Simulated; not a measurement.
# Sc, a composed functional: a self-consistent calculation at fixed positions

Program: an electronic-structure code (development build), plane waves with its own PAW datasets. The system is an isolated atom, molecule or cluster in a periodic box.

## Input

Lengths are in Å, energies in eV and positions fractional. Keys for the starting density, mixing and convergence are left out.

```yaml
crystal:
  lattice:
    - [10.696562, 0.0, 0.0]
    - [0.0, 9.867262, 0.0]
    - [0.0, 0.0, 11.886641]
  atoms:
    - { symbol: Sc, position: [0.665771, 0.034129, 0.903259] }
kpoints:
  mp_grid: { grid: [1, 1, 1], shift: [0.0, 0.0, 0.0] }
magnetization:
  spin_polarized: false
scf:
  occupations: { method: fermi_dirac }
  lower_state_search: "off"
hamiltonian:
  pseudopotentials: { kind: paw }
  xc: { exchange: r2scan, correlation: pbesol }
basis:
  ecutwfc: 500
```

## Result

- Free energy: -2139.1854 eV per cell, -2139.1854 eV per atom (its zero depends on the PAW datasets)
- Energy extrapolated to zero smearing: -2139.0229 eV per cell
- Valence electrons: 11
- k-points at the start of the run: 1
- Spin: not polarised

Electrons near each atom are the smooth valence density's integral over a sphere (radii in Å: Sc 1.40). The spheres may overlap, only waves up to 11 Å⁻¹ are summed, and the values aren't ionic charges.

| Atom | Electrons |
|---|---|
| Sc 1 | 9.15 |

Long-wave Fourier components of the smooth valence density, as its integral over the cell times exp(-iG·r), in electrons:

| h k l | d, Å | Re | Im |
|---|---|---|---|
| 0 0 1 | 11.887 | 8.53 | 5.94 |
| 1 0 0 | 10.697 | -5.18 | 8.86 |
| 0 1 0 | 9.867 | 9.91 | -2.16 |
| 1 0 1 | 7.951 | -8.86 | 4.10 |
| 1 0 -1 | 7.951 | 0.77 | 9.73 |
| 0 1 1 | 7.592 | 8.92 | 3.70 |
| 0 1 -1 | 7.592 | 6.57 | -7.08 |
| 1 1 0 | 7.253 | -2.96 | 9.08 |
| 1 -1 0 | 7.253 | -6.46 | 7.03 |
| 1 1 1 | 6.191 | -7.28 | 5.51 |
| 1 1 -1 | 6.191 | 2.64 | 8.74 |
| 1 -1 1 | 6.191 | -8.91 | 1.98 |
| 1 -1 -1 | 6.191 | -1.24 | 9.04 |
| 0 0 2 | 5.943 | 3.13 | 8.45 |

This state isn't known to be the ground state.
